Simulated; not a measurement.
# Y3Ag3Mg3, PBE: a self-consistent calculation at fixed positions

Program: an electronic-structure code (development build), plane waves with its own PAW datasets. The cell is disordered. It was generated, and needn't be a real material.

## Input

Lengths are in Å, energies in eV and positions fractional. Keys for the starting density, mixing and convergence are left out.

```yaml
crystal:
  lattice:
    - [6.055597, 1.21271, -0.720566]
    - [0.411899, 6.72356, 0.763245]
    - [-0.619593, -1.070112, 5.570559]
  atoms:
    - { symbol: "Y", position: [0.33013, 0.77417, 0.805333] }
    - { symbol: "Y", position: [0.34472, 0.268871, 0.887709] }
    - { symbol: "Y", position: [0.718095, 0.845511, 0.366275] }
    - { symbol: Ag, position: [0.916384, 0.61973, 0.843664] }
    - { symbol: Ag, position: [0.773863, 0.412385, 0.155975] }
    - { symbol: Ag, position: [0.892828, 0.032831, 0.937946] }
    - { symbol: Mg, position: [0.194587, 0.488337, 0.385271] }
    - { symbol: Mg, position: [0.641619, 0.28694, 0.534856] }
    - { symbol: Mg, position: [0.096124, 0.092752, 0.420198] }
kpoints:
  mp_grid: { grid: [3, 3, 3], shift: [0.5, 0.5, 0.0] }
magnetization:
  spin_polarized: false
scf:
  occupations: { method: gaussian, width: 0.0268 }
  lower_state_search: "off"
hamiltonian:
  pseudopotentials: { kind: paw }
  xc: pbe
basis:
  ecutwfc: 420
```

## Result

- Free energy: -40088.6178 eV per cell, -4454.2909 eV per atom (its zero depends on the PAW datasets)
- Energy extrapolated to zero smearing: -40088.6170 eV per cell
- Valence electrons: 120
- k-points at the start of the run: 14
- Spin: not polarised

Electrons near each atom are the smooth valence density's integral over a sphere (radii in Å: Y 1.40, Ag 1.40, Mg 1.40). The spheres may overlap, only waves up to 11 Å⁻¹ are summed, and the values aren't ionic charges.

| Atom | Electrons |
|---|---|
| Y 1 | 8.82 |
| Y 2 | 8.86 |
| Y 3 | 8.77 |
| Ag 4 | 18.07 |
| Ag 5 | 18.13 |
| Ag 6 | 18.07 |
| Mg 7 | 9.00 |
| Mg 8 | 8.98 |
| Mg 9 | 9.02 |

Long-wave Fourier components of the smooth valence density, as its integral over the cell times exp(-iG·r), in electrons:

| h k l | d, Å | Re | Im |
|---|---|---|---|
| 0 1 0 | 6.580 | -8.58 | -7.86 |
| 1 0 0 | 5.855 | 24.4 | 23.0 |
| 0 0 1 | 5.515 | 14.8 | 5.45 |
| 1 1 0 | 4.969 | 5.40 | 3.15 |
| 1 0 -1 | 4.615 | 4.08 | 11.3 |
| 0 1 -1 | 4.275 | 12.0 | -2.78 |
| 1 1 -1 | 4.188 | 16.1 | 1.42 |
| 0 1 1 | 4.180 | -13.1 | 10.0 |
| 1 -1 0 | 3.952 | 0.95 | -8.98 |
| 1 0 1 | 3.601 | 20.0 | 16.2 |
| 1 -1 -1 | 3.469 | -7.49 | -6.39 |
| 1 1 1 | 3.339 | -10.4 | -4.92 |
| 0 2 0 | 3.290 | 10.0 | -0.98 |
| 1 2 0 | 3.194 | 16.3 | -16.0 |

This state isn't known to be the ground state.
